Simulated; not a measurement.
# Sb4Lu2Tm2, r2SCAN: a self-consistent calculation at fixed positions

Program: an electronic-structure code (development build), plane waves with its own PAW datasets. The cell is a known structure type with other elements put in, then strained and with its atoms displaced. It was generated, and needn't be a real material.

## Input

Lengths are in Å, energies in eV and positions fractional. Keys for the starting density, mixing and convergence are left out.

```yaml
crystal:
  lattice:
    - [4.382185, 0.021146, -0.062426]
    - [0.021146, 4.426709, -0.043788]
    - [-0.153371, -0.107581, 10.895287]
  atoms:
    - { symbol: Sb, position: [0.738266, 0.274121, 0.000832] }
    - { symbol: Sb, position: [0.268959, 0.735438, 0.992395] }
    - { symbol: Lu, position: [0.755287, 0.235416, 0.504459] }
    - { symbol: Lu, position: [0.244185, 0.7785, 0.494746] }
    - { symbol: Sb, position: [0.255021, 0.218915, 0.665358] }
    - { symbol: Sb, position: [0.757086, 0.737296, 0.327687] }
    - { symbol: Tm, position: [0.264102, 0.260087, 0.234181], spin: 2.0 }
    - { symbol: Tm, position: [0.749426, 0.757121, 0.774335], spin: -2.0 }
kpoints:
  mp_grid: { grid: [4, 4, 2], shift: [0.0, 0.5, 0.0] }
magnetization:
  spin_polarized: true
scf:
  occupations: { method: fermi_dirac }
hamiltonian:
  pseudopotentials: { kind: paw }
  xc: r2scan
basis:
  ecutwfc: 500
```

## Result

- Free energy: -81335.2683 eV per cell, -10166.9085 eV per atom (its zero depends on the PAW datasets)
- Energy extrapolated to zero smearing: -81335.1368 eV per cell
- Valence electrons: 156
- k-points at the start of the run: 16
- Spin: collinear
- Total spin moment of the cell: about -0.1 μB

Electrons near each atom are the smooth valence density's integral over a sphere (radii in Å: Sb 1.40, Lu 1.40, Tm 1.40). The spheres may overlap, only waves up to 11 Å⁻¹ are summed, and the values aren't ionic charges. The spin moments are the program's own, from other spheres that don't overlap.

| Atom | Electrons | Spin moment, μB |
|---|---|---|
| Sb 1 | 13.11 | 0.00 |
| Sb 2 | 13.12 | 0.00 |
| Lu 3 | 23.15 | 0.00 |
| Lu 4 | 23.19 | 0.00 |
| Sb 5 | 13.47 | 0.00 |
| Sb 6 | 13.43 | 0.00 |
| Tm 7 | 20.72 | 1.53 |
| Tm 8 | 20.73 | -1.54 |

Long-wave Fourier components of the smooth valence density, as its integral over the cell times exp(-iG·r), in electrons:

| h k l | d, Å | Re | Im |
|---|---|---|---|
| 0 0 1 | 10.890 | -28.0 | 0.04 |
| 0 0 2 | 5.445 | 16.9 | 2.77 |
| 0 1 0 | 4.426 | 3.76 | 0.05 |
| 1 0 0 | 4.381 | -2.33 | 0.11 |
| 0 1 -1 | 4.128 | 7.54 | -2.89 |
| 1 0 -1 | 4.104 | 13.6 | 0.73 |
| 0 1 1 | 4.073 | -25.0 | 6.10 |
| 1 0 1 | 4.025 | -21.0 | 2.19 |
| 0 0 3 | 3.630 | -9.77 | 3.39 |
| 0 1 -2 | 3.468 | 30.9 | 1.31 |
| 1 0 -2 | 3.461 | 22.8 | -1.07 |
| 0 1 2 | 3.402 | -25.6 | -2.44 |
| 1 0 2 | 3.367 | -20.7 | 0.57 |
| 1 1 0 | 3.128 | 2.98 | -1.19 |

This state isn't known to be the ground state. An open f shell has many self-consistent states, and a run often ends in a higher one.
